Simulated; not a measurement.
# As4Ce4Te4, r2SCAN +U: a self-consistent calculation at fixed positions

Program: an electronic-structure code (development build), plane waves with its own PAW datasets. The cell is a known structure type with other elements put in, at an estimated volume. It was generated, and needn't be a real material.

## Input

Lengths are in Å, energies in eV and positions fractional. Keys for the starting density, mixing and convergence are left out.

```yaml
crystal:
  lattice:
    - [18.358232, 0.0, 0.0]
    - [0.0, 4.196079, 0.0]
    - [0.0, 0.0, 4.209577]
  symmetry: { detect: false, time_reversal: true }
  atoms:
    - { symbol: As, position: [0.50068, 0.75, 0.2341] }
    - { symbol: As, position: [0.99932, 0.25, 0.7341] }
    - { symbol: As, position: [0.00068, 0.75, 0.2659] }
    - { symbol: As, position: [0.49932, 0.25, 0.7659] }
    - { symbol: Ce, position: [0.36143, 0.25, 0.2639] }
    - { symbol: Ce, position: [0.13857, 0.75, 0.7639] }
    - { symbol: Ce, position: [0.86143, 0.25, 0.2361] }
    - { symbol: Ce, position: [0.63857, 0.75, 0.7361] }
    - { symbol: Te, position: [0.18658, 0.25, 0.2639] }
    - { symbol: Te, position: [0.31342, 0.75, 0.7639] }
    - { symbol: Te, position: [0.68658, 0.25, 0.2361] }
    - { symbol: Te, position: [0.81342, 0.75, 0.7361] }
kpoints:
  mp_grid: { grid: [1, 4, 4], shift: [0.5, 0.5, 0.0] }
magnetization:
  spin_polarized: false
scf:
  occupations: { method: cold, width: 0.0308 }
hamiltonian:
  pseudopotentials: { kind: paw }
  xc: r2scan
  hubbard:
    projectors: all-electron-ortho-atomic
    sites: [{ species: Ce, l: f, u_eff: 3.87 }]
basis:
  ecutwfc: 500
```

## Result

- Free energy: -73804.9790 eV per cell, -6150.4149 eV per atom (its zero depends on the PAW datasets)
- Energy extrapolated to zero smearing: -73804.9807 eV per cell
- Valence electrons: 172
- k-points at the start of the run: 8
- Spin: not polarised

Electrons near each atom are the smooth valence density's integral over a sphere (radii in Å: As 1.40, Ce 1.40, Te 1.40). The spheres may overlap, only waves up to 11 Å⁻¹ are summed, and the values aren't ionic charges.

| Atom | Electrons |
|---|---|
| As 1 | 13.86 |
| As 2 | 13.84 |
| As 3 | 13.86 |
| As 4 | 13.84 |
| Ce 5 | 9.24 |
| Ce 6 | 9.24 |
| Ce 7 | 9.24 |
| Ce 8 | 9.24 |
| Te 9 | 14.32 |
| Te 10 | 14.32 |
| Te 11 | 14.32 |
| Te 12 | 14.32 |

Eigenvalues of the Hubbard occupation matrices (for one spin):

- Ce 5 4f: 0.01 0.01 0.01 0.01 0.02 0.02 0.41
- Ce 6 4f: 0.01 0.01 0.01 0.01 0.02 0.02 0.41
- Ce 7 4f: 0.01 0.01 0.01 0.01 0.02 0.02 0.41
- Ce 8 4f: 0.01 0.01 0.01 0.01 0.02 0.02 0.41

Long-wave Fourier components of the smooth valence density, as its integral over the cell times exp(-iG·r), in electrons:

| h k l | d, Å | Re | Im |
|---|---|---|---|
| 2 0 0 | 9.179 | 8.04 | 0.00 |
| 4 0 0 | 4.590 | 19.9 | 0.00 |
| 1 0 1 | 4.103 | -4.80 | 0.00 |
| 1 0 -1 | 4.103 | -4.80 | 0.00 |
| 2 0 1 | 3.826 | -7.94 | -0.01 |
| 2 0 -1 | 3.826 | 7.94 | 0.01 |
| 2 1 0 | 3.816 | -7.21 | 0.01 |
| 2 -1 0 | 3.816 | 7.21 | -0.01 |
| 3 0 1 | 3.468 | -2.59 | 0.00 |
| 3 0 -1 | 3.468 | -2.59 | 0.00 |
| 4 0 1 | 3.102 | 31.7 | 0.01 |
| 4 0 -1 | 3.102 | -31.7 | -0.01 |
| 4 1 0 | 3.097 | 33.2 | -0.01 |
| 4 -1 0 | 3.097 | -33.2 | 0.01 |

This state isn't known to be the ground state.
